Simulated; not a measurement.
# Sb4Pb8, r2SCAN: a self-consistent calculation at fixed positions

Program: an electronic-structure code (development build), plane waves with its own PAW datasets. The cell is a known structure type with other elements put in, at an estimated volume. It was generated, and needn't be a real material.

## Input

Lengths are in Å, energies in eV and positions fractional. Keys for the starting density, mixing and convergence are left out.

```yaml
crystal:
  lattice:
    - [0.0, 6.171536, 0.0]
    - [0.0, -3.085768, 10.479194]
    - [5.377451, 3.085768, 0.0]
  atoms:
    - { symbol: Sb, position: [0.87296, 0.74592, 0.0] }
    - { symbol: Sb, position: [0.12704, 0.25408, 0.0] }
    - { symbol: Sb, position: [0.37704, 0.75408, 0.5] }
    - { symbol: Sb, position: [0.12296, 0.24592, 0.5] }
    - { symbol: Pb, position: [0.58141, 0.16282, 0.0] }
    - { symbol: Pb, position: [0.41859, 0.83718, 0.0] }
    - { symbol: Pb, position: [0.66859, 0.33718, 0.5] }
    - { symbol: Pb, position: [0.83141, 0.66282, 0.5] }
    - { symbol: Pb, position: [0.83537, 0.0, 0.32926] }
    - { symbol: Pb, position: [0.16463, 0.0, 0.67074] }
    - { symbol: Pb, position: [0.41463, 0.5, 0.17074] }
    - { symbol: Pb, position: [0.08537, 0.5, 0.82926] }
kpoints:
  mp_grid: { grid: [4, 2, 4], shift: [0.0, 0.0, 0.0] }
magnetization:
  spin_polarized: false
scf:
  occupations: { method: fermi_dirac, width: 0.0244 }
  lower_state_search: "off"
hamiltonian:
  pseudopotentials: { kind: paw }
  xc: r2scan
basis:
  ecutwfc: 500
```

## Result

- Free energy: -121361.3874 eV per cell, -10113.4489 eV per atom (its zero depends on the PAW datasets)
- Energy extrapolated to zero smearing: -121361.3802 eV per cell
- Valence electrons: 172
- k-points at the start of the run: 14
- Spin: not polarised

Electrons near each atom are the smooth valence density's integral over a sphere (radii in Å: Sb 1.40, Pb 1.40). The spheres may overlap, only waves up to 11 Å⁻¹ are summed, and the values aren't ionic charges.

| Atom | Electrons |
|---|---|
| Sb 1 | 13.15 |
| Sb 2 | 13.15 |
| Sb 3 | 13.15 |
| Sb 4 | 13.15 |
| Pb 5 | 11.97 |
| Pb 6 | 11.97 |
| Pb 7 | 11.97 |
| Pb 8 | 11.97 |
| Pb 9 | 11.99 |
| Pb 10 | 11.98 |
| Pb 11 | 11.99 |
| Pb 12 | 11.98 |

Long-wave Fourier components of the smooth valence density, as its integral over the cell times exp(-iG·r), in electrons:

| h k l | d, Å | Re | Im |
|---|---|---|---|
| 0 2 0 | 5.240 | -25.1 | 0.00 |
| 1 0 0 | 5.186 | 9.12 | -9.12 |
| 1 0 1 | 5.186 | 9.12 | 9.12 |
| 1 -1 0 | 5.186 | 9.12 | 9.12 |
| 1 -1 1 | 5.186 | 9.12 | -9.12 |
| 0 1 1 | 4.784 | 0.59 | 0.00 |
| 0 1 -1 | 4.784 | 0.59 | 0.00 |
| 1 1 0 | 4.249 | -7.03 | -7.03 |
| 1 1 1 | 4.249 | -7.03 | 7.03 |
| 1 -2 0 | 4.249 | -7.04 | 7.04 |
| 1 -2 1 | 4.249 | -7.04 | -7.04 |
| 0 2 1 | 3.753 | 0.00 | -0.02 |
| 0 2 -1 | 3.753 | 0.00 | 0.02 |
| 1 2 0 | 3.300 | 9.37 | -9.37 |

This state isn't known to be the ground state.
